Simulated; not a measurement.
# Eu2Si2K2S8, r2SCAN: a self-consistent calculation at fixed positions

Program: an electronic-structure code (development build), plane waves with its own PAW datasets. The cell is a slab in vacuum. It was generated, and needn't be a real material.

## Input

Lengths are in Å, energies in eV and positions fractional. Keys for the starting density, mixing and convergence are left out.

```yaml
crystal:
  lattice:
    - [6.669538, 0.0, 0.0]
    - [-0.10299, 8.589957, 0.0]
    - [0.0, 0.0, 22.30728434]
  atoms:
    - { symbol: Eu, position: [0.218826, 0.417391, 0.39118126] }
    - { symbol: Eu, position: [0.701101, 0.416306, 0.52975461] }
    - { symbol: Si, position: [0.179584, 0.182198, 0.51056104] }
    - { symbol: Si, position: [0.660669, 0.66982, 0.39651864] }
    - { symbol: K, position: [0.174906, 0.936636, 0.38104145] }
    - { symbol: K, position: [0.670608, 0.920405, 0.5369162] }
    - { symbol: S, position: [0.937338, 0.638939, 0.4582558] }
    - { symbol: S, position: [0.433599, 0.202107, 0.45408858] }
    - { symbol: S, position: [0.467405, 0.665134, 0.45698673] }
    - { symbol: S, position: [0.945188, 0.197851, 0.4500445] }
    - { symbol: S, position: [0.180438, 0.994962, 0.5682622] }
    - { symbol: S, position: [0.676885, 0.626548, 0.61895855] }
    - { symbol: S, position: [0.633956, 0.220176, 0.61577173] }
    - { symbol: S, position: [0.132894, 0.388264, 0.56784433] }
kpoints:
  mp_grid: { grid: [3, 2, 1], shift: [0.0, 0.0, 0.0] }
magnetization:
  spin_polarized: false
scf:
  occupations: { method: gaussian, width: 0.2307 }
  lower_state_search: "off"
hamiltonian:
  pseudopotentials: { kind: paw }
  xc: r2scan
efield:
  axis: 3
  dipole_correction: true
basis:
  ecutwfc: 500
```

## Result

- Free energy: -29164.1877 eV per cell, -2083.1563 eV per atom (its zero depends on the PAW datasets)
- Energy extrapolated to zero smearing: -29163.9750 eV per cell
- Valence electrons: 108
- k-points at the start of the run: 4
- Spin: not polarised

Electrons near each atom are the smooth valence density's integral over a sphere (radii in Å: Eu 1.40, Si 1.40, K 1.40, S 1.32). The spheres may overlap, only waves up to 11 Å⁻¹ are summed, and the values aren't ionic charges.

| Atom | Electrons |
|---|---|
| Eu 1 | 14.71 |
| Eu 2 | 14.66 |
| Si 3 | 4.24 |
| Si 4 | 3.73 |
| K 5 | 7.81 |
| K 6 | 7.83 |
| S 7 | 5.28 |
| S 8 | 5.50 |
| S 9 | 5.62 |
| S 10 | 5.50 |
| S 11 | 5.30 |
| S 12 | 5.00 |
| S 13 | 5.02 |
| S 14 | 5.20 |

Long-wave Fourier components of the smooth valence density, as the integral over the cell of the density times exp(-iG·r), in electrons:

| h k l | d, Å | Re | Im |
|---|---|---|---|
| 0 0 1 | 22.307 | -93.9 | -6.96 |
| 0 0 2 | 11.154 | 58.9 | 9.70 |
| 0 1 0 | 8.590 | -16.8 | -14.7 |
| 0 1 1 | 8.016 | 16.0 | 16.4 |
| 0 1 -1 | 8.016 | 13.0 | 10.7 |
| 0 0 3 | 7.436 | -19.6 | -6.43 |
| 0 1 2 | 6.806 | -11.1 | -15.1 |
| 0 1 -2 | 6.806 | -6.45 | -5.36 |
| 1 0 0 | 6.669 | -2.32 | 0.21 |
| 1 0 1 | 6.390 | -15.2 | -8.68 |
| 1 0 -1 | 6.390 | 19.8 | 3.51 |
| 1 0 2 | 5.724 | 23.8 | 17.5 |
| 1 0 -2 | 5.724 | -28.8 | -0.16 |
| 0 1 3 | 5.622 | 4.86 | 11.1 |

This state isn't known to be the ground state. Spin polarisation was switched off, and a magnetic state may lie much lower.
